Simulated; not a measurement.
# TiCs2Cl6, a composed functional: a self-consistent calculation at fixed positions

Program: an electronic-structure code (development build), plane waves with its own PAW datasets. The cell matches entry 1010194 of the Crystallography Open Database, at 0.997 times its volume per atom.

## Input

Lengths are in Å, energies in eV and positions fractional. Keys for the starting density, mixing and convergence are left out.

```yaml
crystal:
  lattice:
    - [0.0, 5.10444309, 5.10444309]
    - [5.10444309, 0.0, 5.10444309]
    - [5.10444309, 5.10444309, 0.0]
  atoms:
    - { symbol: Ti, position: [0.0, 0.0, 0.0] }
    - { symbol: Cs, position: [0.25, 0.25, 0.25] }
    - { symbol: Cs, position: [0.75, 0.75, 0.75] }
    - { symbol: Cl, position: [0.77, 0.23, 0.23] }
    - { symbol: Cl, position: [0.23, 0.77, 0.23] }
    - { symbol: Cl, position: [0.23, 0.77, 0.77] }
    - { symbol: Cl, position: [0.77, 0.23, 0.77] }
    - { symbol: Cl, position: [0.23, 0.23, 0.77] }
    - { symbol: Cl, position: [0.77, 0.77, 0.23] }
kpoints:
  mp_grid: { grid: [3, 3, 3], shift: [0.0, 0.0, 0.0] }
magnetization:
  spin_polarized: false
scf:
  occupations: { method: fermi_dirac, width: 0.0803 }
  lower_state_search: "off"
hamiltonian:
  pseudopotentials: { kind: paw }
  xc:
    exchange: { pbe: { weight: 1.0, kappa: 0.587, mu: 0.1367 } }
    correlation: pbe
basis:
  ecutwfc: 420
```

## Result

- Free energy: -20021.3495 eV per cell, -2224.5944 eV per atom (its zero depends on the PAW datasets)
- Energy extrapolated to zero smearing: -20021.3495 eV per cell
- Valence electrons: 72
- k-points at the start of the run: 4
- Spin: not polarised

Electrons near each atom are the smooth valence density's integral over a sphere (radii in Å: Ti 1.40, Cs 1.40, Cl 1.28). The spheres may overlap, only waves up to 11 Å⁻¹ are summed, and the values aren't ionic charges.

| Atom | Electrons |
|---|---|
| Ti 1 | 11.08 |
| Cs 2 | 6.67 |
| Cs 3 | 6.67 |
| Cl 4 | 6.21 |
| Cl 5 | 6.21 |
| Cl 6 | 6.21 |
| Cl 7 | 6.21 |
| Cl 8 | 6.21 |
| Cl 9 | 6.21 |

Long-wave Fourier components of the smooth valence density, as its integral over the cell times exp(-iG·r), in electrons:

| h k l | d, Å | Re | Im |
|---|---|---|---|
| 0 0 1 | 5.894 | 14.5 | 0.00 |
| 0 1 0 | 5.894 | 14.5 | 0.00 |
| 1 0 0 | 5.894 | 14.5 | 0.00 |
| 1 1 1 | 5.894 | 14.5 | 0.00 |
| 0 1 1 | 5.104 | 9.31 | 0.00 |
| 1 0 1 | 5.104 | 9.31 | 0.00 |
| 1 1 0 | 5.104 | 9.31 | 0.00 |
| 0 1 -1 | 3.609 | 8.07 | 0.00 |
| 1 0 -1 | 3.609 | 8.07 | 0.00 |
| 1 1 2 | 3.609 | 8.07 | 0.00 |
| 1 2 1 | 3.609 | 8.07 | 0.00 |
| 1 -1 0 | 3.609 | 8.07 | 0.00 |
| 2 1 1 | 3.609 | 8.07 | 0.00 |
| 0 1 2 | 3.078 | 6.36 | 0.00 |

This state isn't known to be the ground state.
